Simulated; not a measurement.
# CrNaS2, B3LYP: a self-consistent calculation at fixed positions

Program: an electronic-structure code (development build), plane waves with its own PAW datasets. The cell is a known structure type with other elements put in, at an estimated volume. It was generated, and needn't be a real material.

## Input

Lengths are in Å, energies in eV and positions fractional. Keys for the starting density, mixing and convergence are left out.

```yaml
crystal:
  lattice:
    - [1.719952, 2.979042, 0.0]
    - [-1.719952, 2.979042, 0.0]
    - [-1.719952, 0.993011, 6.802462]
  atoms:
    - { symbol: Cr, position: [0.0, 0.0, 0.0], spin: 3.0 }
    - { symbol: Na, position: [0.5, 0.0, 0.5] }
    - { symbol: S, position: [0.274, 0.452, 0.822] }
    - { symbol: S, position: [0.726, 0.548, 0.178] }
kpoints:
  mp_grid: { grid: [6, 6, 3], shift: [0, 0, 0] }
magnetization:
  spin_polarized: true
scf:
  occupations: { method: fermi_dirac }
hamiltonian:
  pseudopotentials: { kind: paw }
  xc: b3lyp
basis:
  ecutwfc: 420
```

## Result

- Free energy: -6690.8751 eV per cell, -1672.7188 eV per atom (its zero depends on the PAW datasets)
- Energy extrapolated to zero smearing: -6690.8751 eV per cell
- Valence electrons: 35
- k-points at the start of the run: 34
- Spin: collinear
- Total spin moment of the cell: about 3.0 μB

Electrons near each atom are the smooth valence density's integral over a sphere (radii in Å: Cr 1.40, Na 1.40, S 1.32). The spheres may overlap, only waves up to 11 Å⁻¹ are summed, and the values aren't ionic charges. The spin moments are the program's own, from other spheres that don't overlap.

| Atom | Electrons | Spin moment, μB |
|---|---|---|
| Cr 1 | 13.74 | 2.68 |
| Na 2 | 8.25 | 0.01 |
| S 3 | 5.60 | -0.03 |
| S 4 | 5.60 | -0.03 |

Long-wave Fourier components of the smooth valence density, as its integral over the cell times exp(-iG·r), in electrons:

| h k l | d, Å | Re | Im |
|---|---|---|---|
| 0 0 1 | 6.803 | 9.02 | 0.00 |
| 0 0 2 | 3.401 | 12.9 | 0.00 |
| 1 1 0 | 2.948 | 1.88 | 0.00 |
| 0 1 1 | 2.948 | 1.88 | 0.00 |
| 1 0 0 | 2.948 | 1.88 | 0.00 |
| 0 1 0 | 2.860 | 10.8 | 0.00 |
| 1 1 1 | 2.860 | 10.8 | 0.00 |
| 1 0 -1 | 2.860 | 10.8 | 0.00 |
| 1 1 -1 | 2.573 | 17.9 | 0.00 |
| 0 1 2 | 2.573 | 17.9 | 0.00 |
| 1 0 1 | 2.573 | 17.9 | 0.00 |
| 0 1 -1 | 2.406 | -0.33 | 0.00 |
| 1 1 2 | 2.406 | -0.33 | 0.00 |
| 1 0 -2 | 2.406 | -0.33 | 0.00 |

This state isn't known to be the ground state. A hybrid can settle in a wrong state on a partly filled d or f shell, so these values are doubtful.
